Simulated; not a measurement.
# CsEu, PBE: a self-consistent calculation at fixed positions

Program: an electronic-structure code (development build), plane waves with its own PAW datasets. The cell is a slab in vacuum. It was generated, and needn't be a real material.

## Input

Lengths are in Å, energies in eV and positions fractional. Keys for the starting density, mixing and convergence are left out.

```yaml
crystal:
  lattice:
    - [4.389682, 0.0, 0.0]
    - [0.001737, -6.192835, 0.0]
    - [0.0, 0.0, 12.579221]
  atoms:
    - { symbol: Cs, position: [0.018401, 0.740537, 0.13894] }
    - { symbol: Eu, position: [0.441857, 0.212253, 0.120501] }
kpoints:
  mp_grid: { grid: [4, 3, 1], shift: [0.0, 0.0, 0.0] }
magnetization:
  spin_polarized: false
scf:
  occupations: { method: fermi_dirac }
  lower_state_search: "off"
hamiltonian:
  pseudopotentials: { kind: paw }
  xc: pbe
basis:
  ecutwfc: 420
```

## Result

- Free energy: -14427.9558 eV per cell, -7213.9779 eV per atom (its zero depends on the PAW datasets)
- Energy extrapolated to zero smearing: -14427.4183 eV per cell
- Valence electrons: 26
- k-points at the start of the run: 7
- Spin: not polarised

Electrons near each atom are the smooth valence density's integral over a sphere (radii in Å: Cs 1.40, Eu 1.40). The spheres may overlap, only waves up to 11 Å⁻¹ are summed, and the values aren't ionic charges.

| Atom | Electrons |
|---|---|
| Cs 1 | 6.70 |
| Eu 2 | 14.75 |

Long-wave Fourier components of the smooth valence density, as its integral over the cell times exp(-iG·r), in electrons:

| h k l | d, Å | Re | Im |
|---|---|---|---|
| 0 0 1 | 12.579 | 17.2 | -17.6 |
| 0 0 2 | 6.290 | -0.38 | -21.2 |
| 0 1 0 | 6.193 | 2.98 | -7.41 |
| 0 1 1 | 5.556 | -2.41 | -7.76 |
| 0 1 -1 | 5.556 | 6.67 | -3.85 |
| 0 1 2 | 4.413 | -6.89 | -4.23 |
| 0 1 -2 | 4.413 | 7.33 | 1.08 |
| 1 0 0 | 4.390 | -6.50 | -4.96 |
| 0 0 3 | 4.193 | -12.4 | -12.0 |
| 1 0 1 | 4.145 | -8.47 | 0.60 |
| 1 0 -1 | 4.145 | -1.74 | -7.52 |
| 1 0 2 | 3.600 | -5.74 | 6.27 |
| 1 0 -2 | 3.600 | 3.14 | -6.55 |
| 1 1 0 | 3.582 | -5.99 | 12.9 |

This state isn't known to be the ground state.
